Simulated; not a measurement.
# Cl2N2Zr2, a composed functional: a self-consistent calculation at fixed positions

Program: an electronic-structure code (development build), plane waves with its own PAW datasets. The cell is strained, with displaced atoms. It was generated, and needn't be a real material.

## Input

Lengths are in Å, energies in eV and positions fractional. Keys for the starting density, mixing and convergence are left out.

```yaml
crystal:
  lattice:
    - [1.759809, 3.178557, -0.0265]
    - [-1.6929, 3.139927, 0.081042]
    - [-0.297551, -2.025565, 9.680403]
  atoms:
    - { symbol: Cl, position: [0.366228, 0.391332, 0.15443] }
    - { symbol: Cl, position: [0.615267, 0.604169, 0.839038] }
    - { symbol: "N", position: [0.198035, 0.206725, 0.612299] }
    - { symbol: "N", position: [0.803845, 0.792755, 0.388457] }
    - { symbol: Zr, position: [0.103626, 0.114671, 0.356734] }
    - { symbol: Zr, position: [0.882568, 0.871348, 0.642527] }
kpoints:
  mp_grid: { grid: [6, 6, 2], shift: [0.0, 0.5, 0.5] }
magnetization:
  spin_polarized: true
scf:
  occupations: { method: fermi_dirac }
hamiltonian:
  pseudopotentials: { kind: paw }
  xc:
    exchange: { pbe: { weight: 1.0, kappa: 1.228, mu: 0.1383 } }
    correlation: { pbesol: 1.0 }
basis:
  ecutwfc: 420
```

## Result

- Free energy: -11182.7556 eV per cell, -1863.7926 eV per atom (its zero depends on the PAW datasets)
- Energy extrapolated to zero smearing: -11182.7555 eV per cell
- Valence electrons: 48
- k-points at the start of the run: 36
- Spin: collinear, with every site's spin moment under 0.01 μB

Electrons near each atom are the smooth valence density's integral over a sphere (radii in Å: Cl 1.28, N 1.02, Zr 1.40). The spheres may overlap, only waves up to 11 Å⁻¹ are summed, and the values aren't ionic charges.

| Atom | Electrons |
|---|---|
| Cl 1 | 6.19 |
| Cl 2 | 6.21 |
| N 3 | 5.05 |
| N 4 | 5.04 |
| Zr 5 | 10.29 |
| Zr 6 | 10.33 |

Long-wave Fourier components of the smooth valence density, as the integral over the cell of the density times exp(-iG·r), in electrons:

| h k l | d, Å | Re | Im |
|---|---|---|---|
| 0 0 1 | 9.684 | -13.8 | 0.14 |
| 0 0 2 | 4.842 | -6.70 | -0.22 |
| 0 0 3 | 3.228 | 7.65 | -0.41 |
| 1 1 -1 | 3.134 | 4.92 | 0.42 |
| 1 1 0 | 3.098 | -3.77 | 0.22 |
| 1 0 0 | 3.025 | 6.39 | 0.09 |
| 1 0 -1 | 3.017 | -4.47 | 0.10 |
| 0 1 0 | 3.001 | 4.86 | 0.30 |
| 0 1 -1 | 2.901 | -4.07 | 0.02 |
| 1 1 -2 | 2.877 | -14.5 | -1.12 |
| 0 1 1 | 2.832 | -14.1 | -0.71 |
| 1 1 1 | 2.796 | 3.22 | -0.35 |
| 1 0 1 | 2.773 | -14.1 | -0.97 |
| 1 0 -2 | 2.755 | 3.81 | -0.24 |

This state isn't known to be the ground state.
